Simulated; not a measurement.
# ReFe2Cl6, r2SCAN: a self-consistent calculation at fixed positions

Program: an electronic-structure code (development build), plane waves with its own PAW datasets. The cell is a known structure type with other elements put in, at an estimated volume. It was generated, and needn't be a real material.

## Input

Lengths are in Å, energies in eV and positions fractional. Keys for the starting density, mixing and convergence are left out.

```yaml
crystal:
  lattice:
    - [6.318782, 0.0, 0.0]
    - [-3.159391, 5.472231, 0.0]
    - [-3.159391, 1.824077, 5.361059]
  atoms:
    - { symbol: Re, position: [0.5, 0.5, 0.5001] }
    - { symbol: Fe, position: [0.7657, 0.2343, 0.297] }
    - { symbol: Fe, position: [0.2343, 0.7657, 0.703] }
    - { symbol: Cl, position: [0.37217, 0.26833, 0.25641] }
    - { symbol: Cl, position: [0.73167, 0.84743, 0.25641] }
    - { symbol: Cl, position: [0.15257, 0.62783, 0.25641] }
    - { symbol: Cl, position: [0.62783, 0.73167, 0.74359] }
    - { symbol: Cl, position: [0.26833, 0.15257, 0.74359] }
    - { symbol: Cl, position: [0.84743, 0.37217, 0.74359] }
kpoints:
  mp_grid: { grid: [4, 4, 4], shift: [0.0, 0.0, 0.5] }
magnetization:
  spin_polarized: false
scf:
  occupations: { method: fermi_dirac, width: 0.089 }
  lower_state_search: "off"
hamiltonian:
  pseudopotentials: { kind: paw }
  xc: r2scan
basis:
  ecutwfc: 500
```

## Result

- Free energy: -26351.9450 eV per cell, -2927.9939 eV per atom (its zero depends on the PAW datasets)
- Energy extrapolated to zero smearing: -26351.7084 eV per cell
- Valence electrons: 89
- k-points at the start of the run: 32
- Spin: not polarised

Electrons near each atom are the smooth valence density's integral over a sphere (radii in Å: Re 1.40, Fe 1.40, Cl 1.28). The spheres may overlap, only waves up to 11 Å⁻¹ are summed, and the values aren't ionic charges.

| Atom | Electrons |
|---|---|
| Re 1 | 14.22 |
| Fe 2 | 15.00 |
| Fe 3 | 15.00 |
| Cl 4 | 6.35 |
| Cl 5 | 6.35 |
| Cl 6 | 6.35 |
| Cl 7 | 6.35 |
| Cl 8 | 6.35 |
| Cl 9 | 6.35 |

Long-wave Fourier components of the smooth valence density, as its integral over the cell times exp(-iG·r), in electrons:

| h k l | d, Å | Re | Im |
|---|---|---|---|
| 0 0 1 | 5.361 | -21.7 | 0.01 |
| 0 1 0 | 5.181 | -11.8 | 0.00 |
| 1 0 0 | 5.181 | -11.8 | 0.00 |
| 1 -1 -1 | 5.181 | -11.8 | -0.01 |
| 0 1 1 | 4.524 | -9.49 | -0.01 |
| 1 0 -1 | 4.524 | -9.49 | 0.01 |
| 1 -1 0 | 4.524 | -9.49 | 0.00 |
| 0 1 -1 | 3.240 | 26.6 | 0.01 |
| 1 0 1 | 3.240 | 26.6 | -0.01 |
| 1 -1 -2 | 3.240 | 26.7 | 0.01 |
| 1 1 0 | 3.159 | 22.1 | 0.00 |
| 1 -2 -1 | 3.159 | 22.1 | 0.00 |
| 2 -1 -1 | 3.159 | 22.1 | 0.00 |
| 0 1 2 | 2.773 | 3.98 | 0.01 |

This state isn't known to be the ground state.
